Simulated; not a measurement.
# Cl6Y2, a composed functional: a self-consistent calculation at fixed positions

Program: an electronic-structure code (development build), plane waves with its own PAW datasets. The cell is strained, with displaced atoms. It was generated, and needn't be a real material.

## Input

Lengths are in Å, energies in eV and positions fractional. Keys for the starting density, mixing and convergence are left out.

```yaml
crystal:
  lattice:
    - [3.430173, 5.90842, 0.002183]
    - [3.517324, -5.958929, 0.001402]
    - [2.313946, -0.017238, -6.00463]
  atoms:
    - { symbol: Cl, position: [0.218405, 0.223288, 0.74904] }
    - { symbol: Cl, position: [0.789776, 0.788088, 0.263212] }
    - { symbol: "Y", position: [0.177164, 0.845205, 0.996646] }
    - { symbol: "Y", position: [0.832485, 0.181718, 0.99454] }
    - { symbol: Cl, position: [0.402768, 0.041915, 0.234266] }
    - { symbol: Cl, position: [0.960675, 0.597089, 0.76688] }
    - { symbol: Cl, position: [0.598582, 0.955078, 0.761733] }
    - { symbol: Cl, position: [0.036858, 0.395137, 0.240762] }
kpoints:
  mp_grid: { grid: [2, 2, 2], shift: [0, 0, 0] }
magnetization:
  spin_polarized: false
scf:
  occupations: { method: fermi_dirac, width: 0.0221 }
hamiltonian:
  pseudopotentials: { kind: paw }
  xc: { exchange: pbe, correlation: pbe, exx: { coeff: 0.096 } }
basis:
  ecutwfc: 420
```

## Result

The hybrid ran on the mesh above. Its free energy and density were then corrected to a 3×3×3 mesh, by adding the change that a PBE run showed between the two meshes.

- Free energy: -14196.4687 eV per cell, -1774.5586 eV per atom (its zero depends on the PAW datasets)
- Valence electrons: 64
- k-points at the start of the run: 8
- Spin: not polarised

Electrons near each atom are the smooth valence density's integral over a sphere (radii in Å: Cl 1.28, Y 1.40). The spheres may overlap, only waves up to 11 Å⁻¹ are summed, and the values aren't ionic charges.

| Atom | Electrons |
|---|---|
| Cl 1 | 6.25 |
| Cl 2 | 6.23 |
| Y 3 | 8.84 |
| Y 4 | 8.85 |
| Cl 5 | 6.30 |
| Cl 6 | 6.29 |
| Cl 7 | 6.28 |
| Cl 8 | 6.27 |

Long-wave Fourier components of the smooth valence density, as its integral over the cell times exp(-iG·r), in electrons:

| h k l | d, Å | Re | Im |
|---|---|---|---|
| 0 0 1 | 6.006 | 18.6 | 0.43 |
| 1 -1 0 | 5.933 | -12.3 | -0.12 |
| 0 1 0 | 5.723 | 12.4 | -0.90 |
| 1 0 0 | 5.657 | 12.2 | -0.15 |
| 0 1 1 | 5.012 | 9.15 | -1.28 |
| 1 0 1 | 4.967 | 8.99 | -0.77 |
| 1 -1 -1 | 4.221 | -8.74 | -0.42 |
| 1 -1 1 | 4.221 | -9.47 | -0.91 |
| 0 1 -1 | 3.611 | 5.07 | -0.51 |
| 1 0 -1 | 3.594 | 4.46 | -0.43 |
| 1 1 1 | 3.410 | 8.09 | -1.53 |
| 1 -2 0 | 3.397 | -12.9 | -1.53 |
| 2 -1 0 | 3.357 | -12.6 | -0.30 |
| 1 1 0 | 3.242 | -10.4 | -1.17 |

This state isn't known to be the ground state.
